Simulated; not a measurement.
# P2Ca3Cl3NaF6, PBEsol: a self-consistent calculation at fixed positions

Program: an electronic-structure code (development build), plane waves with its own PAW datasets. The cell is a stack of two films. It was generated, and needn't be a real material.

## Input

Lengths are in Å, energies in eV and positions fractional. Keys for the starting density, mixing and convergence are left out.

```yaml
crystal:
  lattice:
    - [5.659409, -0.001744, -0.061528]
    - [-0.001744, 5.393336, -0.071257]
    - [-0.11477, -0.132918, 10.522506]
  atoms:
    - { symbol: P, position: [0.980239, 0.317577, 0.150416] }
    - { symbol: Ca, position: [0.966877, 0.837735, 0.147729] }
    - { symbol: Ca, position: [0.982063, 0.338751, 0.427705] }
    - { symbol: Ca, position: [0.476613, 0.316393, 0.141219] }
    - { symbol: Cl, position: [0.488952, 0.319074, 0.437017] }
    - { symbol: Cl, position: [0.484187, 0.822083, 0.142295] }
    - { symbol: Cl, position: [0.964259, 0.812245, 0.438385] }
    - { symbol: Na, position: [0.986463, 0.373967, 0.699105] }
    - { symbol: F, position: [0.695952, 0.06803, 0.709812] }
    - { symbol: F, position: [0.475686, 0.873512, 0.856061] }
    - { symbol: F, position: [0.293374, 0.669125, 0.703322] }
    - { symbol: F, position: [0.007473, 0.395707, 0.913333] }
    - { symbol: F, position: [0.699162, 0.664106, 0.705334] }
    - { symbol: F, position: [0.294665, 0.088072, 0.713763] }
    - { symbol: P, position: [0.517631, 0.870274, 0.714145] }
kpoints:
  mp_grid: { grid: [3, 4, 2], shift: [0.5, 0.5, 0.5] }
magnetization:
  spin_polarized: false
scf:
  occupations: { method: cold, width: 0.0242 }
  lower_state_search: "off"
hamiltonian:
  pseudopotentials: { kind: paw }
  xc: pbesol
basis:
  ecutwfc: 420
```

## Result

- Free energy: -16334.8548 eV per cell, -1088.9903 eV per atom (its zero depends on the PAW datasets)
- Energy extrapolated to zero smearing: -16334.8548 eV per cell
- Valence electrons: 112
- k-points at the start of the run: 12
- Spin: not polarised

Electrons near each atom are the smooth valence density's integral over a sphere (radii in Å: P 1.39, Ca 1.40, Cl 1.28, Na 1.40, F 0.96). The spheres may overlap, only waves up to 11 Å⁻¹ are summed, and the values aren't ionic charges.

| Atom | Electrons |
|---|---|
| P 1 | 4.46 |
| Ca 2 | 8.49 |
| Ca 3 | 8.46 |
| Ca 4 | 8.44 |
| Cl 5 | 6.19 |
| Cl 6 | 6.26 |
| Cl 7 | 6.22 |
| Na 8 | 8.33 |
| F 9 | 6.92 |
| F 10 | 6.89 |
| F 11 | 6.77 |
| F 12 | 6.60 |
| F 13 | 6.88 |
| F 14 | 6.75 |
| P 15 | 11.07 |

Long-wave Fourier components of the smooth valence density, as its integral over the cell times exp(-iG·r), in electrons:

| h k l | d, Å | Re | Im |
|---|---|---|---|
| 0 0 1 | 10.518 | -2.92 | 15.1 |
| 1 0 0 | 5.658 | 2.89 | 1.53 |
| 0 1 0 | 5.392 | -1.67 | -2.97 |
| 0 0 2 | 5.259 | -23.5 | -16.8 |
| 1 0 -1 | 5.029 | -7.58 | 4.21 |
| 1 0 1 | 4.938 | -4.62 | -9.13 |
| 0 1 -1 | 4.849 | 8.55 | 2.18 |
| 0 1 1 | 4.749 | -1.62 | 7.82 |
| 1 -1 0 | 3.906 | -12.4 | 8.83 |
| 1 1 0 | 3.901 | -15.9 | -8.20 |
| 1 0 -2 | 3.895 | 9.49 | -6.77 |
| 0 1 -2 | 3.814 | -13.0 | -3.28 |
| 1 0 2 | 3.811 | 10.9 | 7.61 |
| 0 1 2 | 3.717 | -2.14 | -11.3 |

This state isn't known to be the ground state.
